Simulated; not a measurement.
# Li4Ga4S8, PBE: a self-consistent calculation at fixed positions

Program: an electronic-structure code (development build), plane waves with its own PAW datasets. The cell is strained, with displaced atoms. It was generated, and needn't be a real material.

## Input

Lengths are in Å, energies in eV and positions fractional. Keys for the starting density, mixing and convergence are left out.

```yaml
crystal:
  lattice:
    - [6.501817, 0.015228, 0.015452]
    - [0.018389, 7.782201, 0.076374]
    - [0.014786, 0.060521, 6.264917]
  atoms:
    - { symbol: Li, position: [0.41918, 0.120938, 0.118446] }
    - { symbol: Li, position: [0.555499, 0.875101, 0.614594] }
    - { symbol: Li, position: [0.105612, 0.63986, 0.655607] }
    - { symbol: Li, position: [0.939932, 0.334449, 0.119617] }
    - { symbol: Ga, position: [0.064036, 0.130866, 0.627221] }
    - { symbol: Ga, position: [0.923608, 0.865677, 0.116505] }
    - { symbol: Ga, position: [0.392898, 0.607424, 0.086437] }
    - { symbol: Ga, position: [0.563623, 0.349134, 0.601984] }
    - { symbol: S, position: [0.089446, 0.634822, 0.984871] }
    - { symbol: S, position: [0.933037, 0.388609, 0.498949] }
    - { symbol: S, position: [0.377462, 0.139309, 0.493296] }
    - { symbol: S, position: [0.565912, 0.86447, 0.005177] }
    - { symbol: S, position: [0.030006, 0.117772, 0.00152] }
    - { symbol: S, position: [0.933282, 0.886709, 0.491003] }
    - { symbol: S, position: [0.422211, 0.631718, 0.468903] }
    - { symbol: S, position: [0.561508, 0.390619, 0.953765] }
kpoints:
  mp_grid: { grid: [3, 3, 3], shift: [0.5, 0.5, 0.5] }
magnetization:
  spin_polarized: false
scf:
  occupations: { method: fermi_dirac }
  lower_state_search: "off"
hamiltonian:
  pseudopotentials: { kind: paw }
  xc: pbe
basis:
  ecutwfc: 420
```

## Result

- Free energy: -23181.5696 eV per cell, -1448.8481 eV per atom (its zero depends on the PAW datasets)
- Energy extrapolated to zero smearing: -23181.5696 eV per cell
- Valence electrons: 112
- k-points at the start of the run: 14
- Spin: not polarised

Electrons near each atom are the smooth valence density's integral over a sphere (radii in Å: Li 1.40, Ga 1.40, S 1.32). The spheres may overlap, only waves up to 11 Å⁻¹ are summed, and the values aren't ionic charges.

| Atom | Electrons |
|---|---|
| Li 1 | 2.87 |
| Li 2 | 2.89 |
| Li 3 | 3.27 |
| Li 4 | 3.27 |
| Ga 5 | 12.35 |
| Ga 6 | 12.26 |
| Ga 7 | 12.50 |
| Ga 8 | 12.23 |
| S 9 | 5.61 |
| S 10 | 5.33 |
| S 11 | 5.54 |
| S 12 | 5.38 |
| S 13 | 5.52 |
| S 14 | 5.39 |
| S 15 | 5.34 |
| S 16 | 5.48 |

Long-wave Fourier components of the smooth valence density, as the integral over the cell of the density times exp(-iG·r), in electrons:

| h k l | d, Å | Re | Im |
|---|---|---|---|
| 0 1 0 | 7.781 | 0.06 | -1.28 |
| 1 0 0 | 6.502 | 1.99 | -4.38 |
| 0 0 1 | 6.264 | 1.37 | 2.04 |
| 1 1 0 | 5.001 | 23.9 | 4.83 |
| 1 -1 0 | 4.978 | 21.1 | 2.77 |
| 0 1 1 | 4.926 | 14.4 | 20.3 |
| 0 1 -1 | 4.834 | -17.9 | 21.3 |
| 1 0 1 | 4.522 | 0.84 | -1.71 |
| 1 0 -1 | 4.500 | 0.43 | 0.18 |
| 1 1 1 | 3.939 | 10.1 | 10.5 |
| 1 -1 -1 | 3.914 | -6.21 | 11.1 |
| 0 2 0 | 3.890 | -3.95 | -0.69 |
| 1 -1 1 | 3.880 | 5.86 | 10.1 |
| 1 1 -1 | 3.878 | -4.28 | 7.52 |

This state isn't known to be the ground state.
